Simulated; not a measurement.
# LuPd, RPBE: a self-consistent calculation at fixed positions

Program: an electronic-structure code (development build), plane waves with its own PAW datasets. The cell is a slab in vacuum. It was generated, and needn't be a real material.

## Input

Lengths are in Å, energies in eV and positions fractional. Keys for the starting density, mixing and convergence are left out.

```yaml
crystal:
  lattice:
    - [4.821586, 0.0, 0.0]
    - [0.020801, -3.387689, 0.0]
    - [0.0, 0.0, 17.10836062]
  atoms:
    - { symbol: Lu, position: [0.762888, 0.008444, 0.49683311] }
    - { symbol: Pd, position: [0.24583, 0.530244, 0.50316689] }
kpoints:
  mp_grid: { grid: [4, 5, 1], shift: [0.5, 0.5, 0.0] }
magnetization:
  spin_polarized: false
scf:
  occupations: { method: fermi_dirac, width: 0.0219 }
  lower_state_search: "off"
hamiltonian:
  pseudopotentials: { kind: paw }
  xc: rpbe
efield:
  axis: 3
  dipole_correction: true
basis:
  ecutwfc: 420
```

## Result

- Free energy: -21724.6491 eV per cell, -10862.3245 eV per atom (its zero depends on the PAW datasets)
- Energy extrapolated to zero smearing: -21724.6485 eV per cell
- Valence electrons: 43
- k-points at the start of the run: 10
- Spin: not polarised

Electrons near each atom are the smooth valence density's integral over a sphere (radii in Å: Lu 1.40, Pd 1.40). The spheres may overlap, only waves up to 11 Å⁻¹ are summed, and the values aren't ionic charges.

| Atom | Electrons |
|---|---|
| Lu 1 | 22.73 |
| Pd 2 | 17.17 |

Long-wave Fourier components of the smooth valence density, as its integral over the cell times exp(-iG·r), in electrons:

| h k l | d, Å | Re | Im |
|---|---|---|---|
| 0 0 1 | 17.108 | -42.4 | -0.13 |
| 0 0 2 | 8.554 | 40.5 | 0.26 |
| 0 0 3 | 5.703 | -37.9 | -0.38 |
| 1 0 0 | 4.822 | 2.10 | 5.49 |
| 1 0 1 | 4.641 | -1.39 | -5.53 |
| 1 0 -1 | 4.641 | -2.77 | -5.49 |
| 0 0 4 | 4.277 | 34.7 | 0.49 |
| 1 0 2 | 4.200 | 0.68 | 5.60 |
| 1 0 -2 | 4.200 | 3.35 | 5.51 |
| 1 0 3 | 3.682 | 0.00 | -5.68 |
| 1 0 -3 | 3.682 | -3.81 | -5.55 |
| 0 0 5 | 3.422 | -31.3 | -0.60 |
| 0 1 0 | 3.388 | 5.50 | 1.46 |
| 0 1 1 | 3.323 | -5.59 | -2.02 |

This state isn't known to be the ground state.
